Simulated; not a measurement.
# CaAsN2Y2Rb2S4, PBE: a self-consistent calculation at fixed positions

Program: an electronic-structure code (development build), plane waves with its own PAW datasets. The cell is a stack of two films. It was generated, and needn't be a real material.

## Input

Lengths are in Å, energies in eV and positions fractional. Keys for the starting density, mixing and convergence are left out.

```yaml
crystal:
  lattice:
    - [3.938818, 0.065056, 0.024715]
    - [-2.025748, -3.627503, 0.003124]
    - [0.122042, -0.088274, 19.555205]
  atoms:
    - { symbol: Ca, position: [0.61795, 0.385769, 0.174086] }
    - { symbol: As, position: [0.964652, 0.06646, 0.05006] }
    - { symbol: "N", position: [0.306925, 0.722434, 0.20958] }
    - { symbol: "N", position: [0.979526, 0.052108, 0.144587] }
    - { symbol: "Y", position: [0.587501, 0.056114, 0.498223] }
    - { symbol: "Y", position: [0.242481, 0.395826, 0.867051] }
    - { symbol: Rb, position: [0.249775, 0.390402, 0.315917] }
    - { symbol: Rb, position: [0.904694, 0.709273, 0.684943] }
    - { symbol: S, position: [0.243383, 0.411199, 0.570686] }
    - { symbol: S, position: [0.905826, 0.711594, 0.938219] }
    - { symbol: S, position: [0.922323, 0.718843, 0.425769] }
    - { symbol: S, position: [0.58693, 0.067029, 0.796436] }
kpoints:
  mp_grid: { grid: [5, 5, 1], shift: [0.0, 0.0, 0.0] }
magnetization:
  spin_polarized: false
scf:
  occupations: { method: fermi_dirac }
  lower_state_search: "off"
hamiltonian:
  pseudopotentials: { kind: paw }
  xc: pbe
basis:
  ecutwfc: 420
```

## Result

- Free energy: -25291.4736 eV per cell, -2107.6228 eV per atom (its zero depends on the PAW datasets)
- Energy extrapolated to zero smearing: -25291.3870 eV per cell
- Valence electrons: 99
- k-points at the start of the run: 13
- Spin: not polarised

Electrons near each atom are the smooth valence density's integral over a sphere (radii in Å: Ca 1.40, As 1.40, N 1.02, Y 1.40, Rb 1.40, S 1.32). The spheres may overlap, only waves up to 11 Å⁻¹ are summed, and the values aren't ionic charges.

| Atom | Electrons |
|---|---|
| Ca 1 | 8.67 |
| As 2 | 14.05 |
| N 3 | 4.52 |
| N 4 | 4.67 |
| Y 5 | 8.86 |
| Y 6 | 8.89 |
| Rb 7 | 7.56 |
| Rb 8 | 7.51 |
| S 9 | 5.43 |
| S 10 | 5.40 |
| S 11 | 5.43 |
| S 12 | 5.44 |

Long-wave Fourier components of the smooth valence density, as its integral over the cell times exp(-iG·r), in electrons:

| h k l | d, Å | Re | Im |
|---|---|---|---|
| 0 0 1 | 19.553 | 8.90 | -6.41 |
| 0 0 2 | 9.777 | 4.83 | -5.66 |
| 0 0 3 | 6.518 | -14.5 | -1.90 |
| 0 0 4 | 4.888 | -1.38 | 0.28 |
| 0 0 5 | 3.911 | -4.39 | -5.60 |
| 0 1 0 | 3.593 | 2.60 | -6.84 |
| 0 1 1 | 3.540 | 1.21 | -6.40 |
| 0 1 -1 | 3.529 | 10.4 | -5.17 |
| 1 -1 0 | 3.501 | 12.3 | 6.19 |
| 1 -1 1 | 3.450 | 15.6 | 0.77 |
| 1 -1 -1 | 3.442 | 11.9 | 8.72 |
| 1 0 0 | 3.407 | 10.4 | 0.24 |
| 0 1 2 | 3.383 | 13.1 | -11.5 |
| 1 0 1 | 3.365 | 10.8 | 1.34 |

This state isn't known to be the ground state.
